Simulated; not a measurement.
# Ca2H2Ga2, r2SCAN: a self-consistent calculation at fixed positions

Program: an electronic-structure code (development build), plane waves with its own PAW datasets. The cell is a known structure type with other elements put in, at an estimated volume, with no exact symmetry. It was generated, and needn't be a real material.

## Input

Lengths are in Å, energies in eV and positions fractional. Keys for the starting density, mixing and convergence are left out.

```yaml
crystal:
  lattice:
    - [3.63422146, 0.04162274, -0.03466305]
    - [0.04162274, 3.60481929, 0.05591718]
    - [-0.06175569, 0.09962382, 6.41047591]
  atoms:
    - { symbol: Ca, position: [0.053246, 0.48188, 0.179173] }
    - { symbol: Ca, position: [0.541815, 0.927096, 0.886236] }
    - { symbol: H, position: [0.005898, 0.969643, 0.00301] }
    - { symbol: H, position: [0.507495, 0.501615, 0.958344] }
    - { symbol: Ga, position: [0.962331, 0.461512, 0.693184] }
    - { symbol: Ga, position: [0.470452, 0.98085, 0.291397] }
kpoints:
  mp_grid: { grid: [5, 5, 3], shift: [0.5, 0.0, 0.0] }
magnetization:
  spin_polarized: false
scf:
  occupations: { method: methfessel_paxton, width: 0.0234 }
  lower_state_search: "off"
hamiltonian:
  pseudopotentials: { kind: paw }
  xc: r2scan
basis:
  ecutwfc: 500
```

## Result

- Free energy: -11252.3991 eV per cell, -1875.3998 eV per atom (its zero depends on the PAW datasets)
- Energy extrapolated to zero smearing: -11252.3990 eV per cell
- Valence electrons: 48
- k-points at the start of the run: 38
- Spin: not polarised

Electrons near each atom are the smooth valence density's integral over a sphere (radii in Å: Ca 1.40, H 0.66, Ga 1.40). The spheres may overlap, only waves up to 11 Å⁻¹ are summed, and the values aren't ionic charges.

| Atom | Electrons |
|---|---|
| Ca 1 | 8.93 |
| Ca 2 | 9.19 |
| H 3 | 0.75 |
| H 4 | 0.79 |
| Ga 5 | 11.87 |
| Ga 6 | 12.13 |

Long-wave Fourier components of the smooth valence density, as its integral over the cell times exp(-iG·r), in electrons:

| h k l | d, Å | Re | Im |
|---|---|---|---|
| 0 0 1 | 6.407 | 4.83 | -2.25 |
| 1 0 0 | 3.633 | -0.33 | 0.05 |
| 0 1 0 | 3.603 | -0.37 | 1.13 |
| 0 0 2 | 3.204 | -16.6 | 0.17 |
| 1 0 -1 | 3.187 | 3.82 | -8.39 |
| 0 1 1 | 3.183 | 3.14 | -6.57 |
| 1 0 1 | 3.134 | -9.19 | 8.39 |
| 0 1 -1 | 3.099 | 1.38 | 11.2 |
| 1 1 0 | 2.589 | -23.4 | -6.14 |
| 1 -1 0 | 2.529 | -22.8 | 4.46 |
| 0 1 2 | 2.432 | -1.56 | 17.6 |
| 1 0 -2 | 2.427 | -1.94 | 18.0 |
| 1 1 1 | 2.407 | 2.78 | 3.62 |
| 1 1 -1 | 2.393 | -2.29 | -0.19 |

This state isn't known to be the ground state.
